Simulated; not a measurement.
# SnTe, PBE: a self-consistent calculation at fixed positions

Program: an electronic-structure code (development build), plane waves with its own PAW datasets. The cell is strained, with displaced atoms. It was generated, and needn't be a real material.

## Input

Lengths are in Å, energies in eV and positions fractional. Keys for the starting density, mixing and convergence are left out.

```yaml
crystal:
  lattice:
    - [0.044319, 3.165221, 3.228333]
    - [3.15686, 0.051119, 3.221534]
    - [3.135246, 3.136808, 0.072733]
  atoms:
    - { symbol: Sn, position: [0.008153, 0.985699, 0.012027] }
    - { symbol: Te, position: [0.500866, 0.519758, 0.459181] }
kpoints:
  mp_grid: { grid: [5, 5, 5], shift: [0.5, 0.0, 0.0] }
magnetization:
  spin_polarized: false
scf:
  occupations: { method: fermi_dirac }
  lower_state_search: "off"
hamiltonian:
  pseudopotentials: { kind: paw }
  xc: pbe
basis:
  ecutwfc: 420
```

## Result

- Free energy: -13004.6873 eV per cell, -6502.3437 eV per atom (its zero depends on the PAW datasets)
- Energy extrapolated to zero smearing: -13004.6851 eV per cell
- Valence electrons: 30
- k-points at the start of the run: 63
- Spin: not polarised

Electrons near each atom are the smooth valence density's integral over a sphere (radii in Å: Sn 1.40, Te 1.40). The spheres may overlap, only waves up to 11 Å⁻¹ are summed, and the values aren't ionic charges.

| Atom | Electrons |
|---|---|
| Sn 1 | 12.09 |
| Te 2 | 14.11 |

Long-wave Fourier components of the smooth valence density, as its integral over the cell times exp(-iG·r), in electrons:

| h k l | d, Å | Re | Im |
|---|---|---|---|
| 1 1 1 | 3.696 | -1.46 | -1.74 |
| 1 0 0 | 3.628 | -1.55 | -0.42 |
| 0 1 0 | 3.618 | -1.47 | 2.17 |
| 0 0 1 | 3.585 | -1.18 | -3.42 |
| 1 1 0 | 3.187 | 18.3 | -0.96 |
| 1 0 1 | 3.125 | 17.7 | 1.39 |
| 0 1 1 | 3.123 | 18.0 | 1.41 |
| 2 1 1 | 2.260 | 13.0 | 0.32 |
| 1 2 1 | 2.254 | 13.0 | 0.34 |
| 1 1 2 | 2.217 | 12.2 | 1.89 |
| 1 0 -1 | 2.208 | 12.5 | -1.61 |
| 0 1 -1 | 2.204 | 12.1 | -1.55 |
| 1 -1 0 | 2.201 | 12.5 | -0.02 |
| 2 2 1 | 1.941 | -0.68 | -0.03 |

This state isn't known to be the ground state.
